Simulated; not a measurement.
# H8N4Li4, r2SCAN: a self-consistent calculation at fixed positions

Program: an electronic-structure code (development build), plane waves with its own PAW datasets. The cell is strained, with displaced atoms. It was generated, and needn't be a real material.

## Input

Lengths are in Å, energies in eV and positions fractional. Keys for the starting density, mixing and convergence are left out.

```yaml
crystal:
  lattice:
    - [-0.004326, 5.010454, -0.002949]
    - [5.00616, -0.004326, 0.001149]
    - [2.499745, 2.506074, -5.112718]
  atoms:
    - { symbol: H, position: [0.476001, 0.507188, 0.761824] }
    - { symbol: H, position: [0.486185, 0.234711, 0.249128] }
    - { symbol: H, position: [0.771054, 0.72617, 0.754831] }
    - { symbol: H, position: [0.274971, 0.519843, 0.238201] }
    - { symbol: "N", position: [0.35225, 0.336567, 0.772417] }
    - { symbol: "N", position: [0.651406, 0.139502, 0.229848] }
    - { symbol: "N", position: [0.863244, 0.883444, 0.769458] }
    - { symbol: "N", position: [0.130809, 0.635286, 0.220102] }
    - { symbol: Li, position: [0.996112, 0.991848, 0.006013] }
    - { symbol: Li, position: [0.757736, 0.259186, 0.498996] }
    - { symbol: Li, position: [0.495813, 0.005983, 0.99457] }
    - { symbol: Li, position: [0.992233, 0.490813, 0.015391] }
    - { symbol: H, position: [0.312007, 0.42885, 0.608548] }
    - { symbol: H, position: [0.587525, 0.9163, 0.359644] }
    - { symbol: H, position: [0.083158, 0.964069, 0.614134] }
    - { symbol: H, position: [0.036894, 0.697986, 0.383065] }
kpoints:
  mp_grid: { grid: [4, 4, 4], shift: [0.0, 0.0, 0.5] }
magnetization:
  spin_polarized: false
scf:
  occupations: { method: fermi_dirac, width: 0.0467 }
  lower_state_search: "off"
hamiltonian:
  pseudopotentials: { kind: paw }
  xc: r2scan
basis:
  ecutwfc: 500
```

## Result

- Free energy: -2495.6483 eV per cell, -155.9780 eV per atom (its zero depends on the PAW datasets)
- Energy extrapolated to zero smearing: -2495.6483 eV per cell
- Valence electrons: 40
- k-points at the start of the run: 32
- Spin: not polarised

Electrons near each atom are the smooth valence density's integral over a sphere (radii in Å: H 0.66, N 1.02, Li 1.40). The spheres may overlap, only waves up to 11 Å⁻¹ are summed, and the values aren't ionic charges.

| Atom | Electrons |
|---|---|
| H 1 | 0.97 |
| H 2 | 1.12 |
| H 3 | 1.08 |
| H 4 | 1.13 |
| N 5 | 5.28 |
| N 6 | 5.36 |
| N 7 | 5.30 |
| N 8 | 5.31 |
| Li 9 | 3.38 |
| Li 10 | 2.99 |
| Li 11 | 3.25 |
| Li 12 | 3.29 |
| H 13 | 0.93 |
| H 14 | 0.94 |
| H 15 | 0.89 |
| H 16 | 0.83 |

Long-wave Fourier components of the smooth valence density, as the integral over the cell of the density times exp(-iG·r), in electrons:

| h k l | d, Å | Re | Im |
|---|---|---|---|
| 0 0 1 | 5.112 | 5.41 | -0.28 |
| 1 0 1 | 4.501 | 2.07 | -1.92 |
| 1 0 0 | 4.497 | 2.13 | 1.63 |
| 0 1 0 | 4.497 | 2.13 | -2.34 |
| 0 1 1 | 4.495 | 2.11 | 2.48 |
| 1 -1 0 | 3.545 | -2.89 | 0.09 |
| 1 1 1 | 3.538 | -2.81 | -0.49 |
| 1 -1 1 | 2.914 | -0.18 | 15.8 |
| 1 -1 -1 | 2.911 | -0.56 | -15.9 |
| 1 1 2 | 2.910 | 0.55 | -15.9 |
| 1 1 0 | 2.909 | -0.20 | 15.4 |
| 1 0 2 | 2.819 | 1.68 | 0.39 |
| 0 1 -1 | 2.818 | 1.58 | 0.69 |
| 0 1 2 | 2.817 | 1.68 | -0.32 |

This state isn't known to be the ground state.
